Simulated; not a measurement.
# Li4H4Rh, r2SCAN: a self-consistent calculation at fixed positions

Program: an electronic-structure code (development build), plane waves with its own PAW datasets. The cell is strained, with displaced atoms. It was generated, and needn't be a real material.

## Input

Lengths are in Å, energies in eV and positions fractional. Keys for the starting density, mixing and convergence are left out.

```yaml
crystal:
  lattice:
    - [-0.030826, 0.086351, 4.111533]
    - [3.010327, -3.14911, 1.965483]
    - [3.184838, 3.292794, -2.012985]
  atoms:
    - { symbol: Li, position: [0.175993, 0.164682, 0.570722] }
    - { symbol: Li, position: [0.402732, 0.34865, 0.164491] }
    - { symbol: Li, position: [0.769946, 0.83493, 0.354644] }
    - { symbol: Li, position: [0.583221, 0.599333, 0.790683] }
    - { symbol: H, position: [0.360419, 0.760885, 0.388751] }
    - { symbol: H, position: [0.095057, 0.635959, 0.790028] }
    - { symbol: H, position: [0.616777, 0.214684, 0.628601] }
    - { symbol: H, position: [0.939799, 0.421402, 0.233799] }
    - { symbol: Rh, position: [0.996521, 0.949245, 0.011075] }
kpoints:
  mp_grid: { grid: [5, 4, 4], shift: [0.5, 0.5, 0.0] }
magnetization:
  spin_polarized: false
scf:
  occupations: { method: fermi_dirac, width: 0.0103 }
  lower_state_search: "off"
hamiltonian:
  pseudopotentials: { kind: paw }
  xc: r2scan
basis:
  ecutwfc: 500
```

## Result

- Free energy: -7301.8300 eV per cell, -811.3144 eV per atom (its zero depends on the PAW datasets)
- Energy extrapolated to zero smearing: -7301.8296 eV per cell
- Valence electrons: 33
- k-points at the start of the run: 40
- Spin: not polarised

Electrons near each atom are the smooth valence density's integral over a sphere (radii in Å: Li 1.40, H 0.66, Rh 1.40). The spheres may overlap, only waves up to 11 Å⁻¹ are summed, and the values aren't ionic charges.

| Atom | Electrons |
|---|---|
| Li 1 | 2.86 |
| Li 2 | 2.81 |
| Li 3 | 2.96 |
| Li 4 | 2.88 |
| H 5 | 0.64 |
| H 6 | 0.69 |
| H 7 | 0.64 |
| H 8 | 0.62 |
| Rh 9 | 16.22 |

Long-wave Fourier components of the smooth valence density, as its integral over the cell times exp(-iG·r), in electrons:

| h k l | d, Å | Re | Im |
|---|---|---|---|
| 0 0 1 | 4.595 | 11.2 | -1.55 |
| 0 1 0 | 4.390 | 11.1 | 4.07 |
| 1 0 0 | 3.543 | 10.1 | 0.08 |
| 1 0 -1 | 3.450 | 10.3 | 1.51 |
| 1 1 -1 | 3.412 | 9.21 | 4.20 |
| 1 1 0 | 3.397 | 9.58 | 3.97 |
| 0 1 -1 | 3.259 | 8.12 | 5.05 |
| 0 1 1 | 3.095 | 7.66 | 2.19 |
| 1 0 1 | 2.425 | 7.83 | -0.61 |
| 1 -1 0 | 2.381 | 12.3 | -2.44 |
| 1 1 -2 | 2.358 | 6.28 | 3.20 |
| 1 1 1 | 2.343 | 11.8 | 4.90 |
| 1 0 -2 | 2.337 | 12.3 | -0.65 |
| 1 -1 -1 | 2.319 | 6.63 | -2.20 |

This state isn't known to be the ground state.
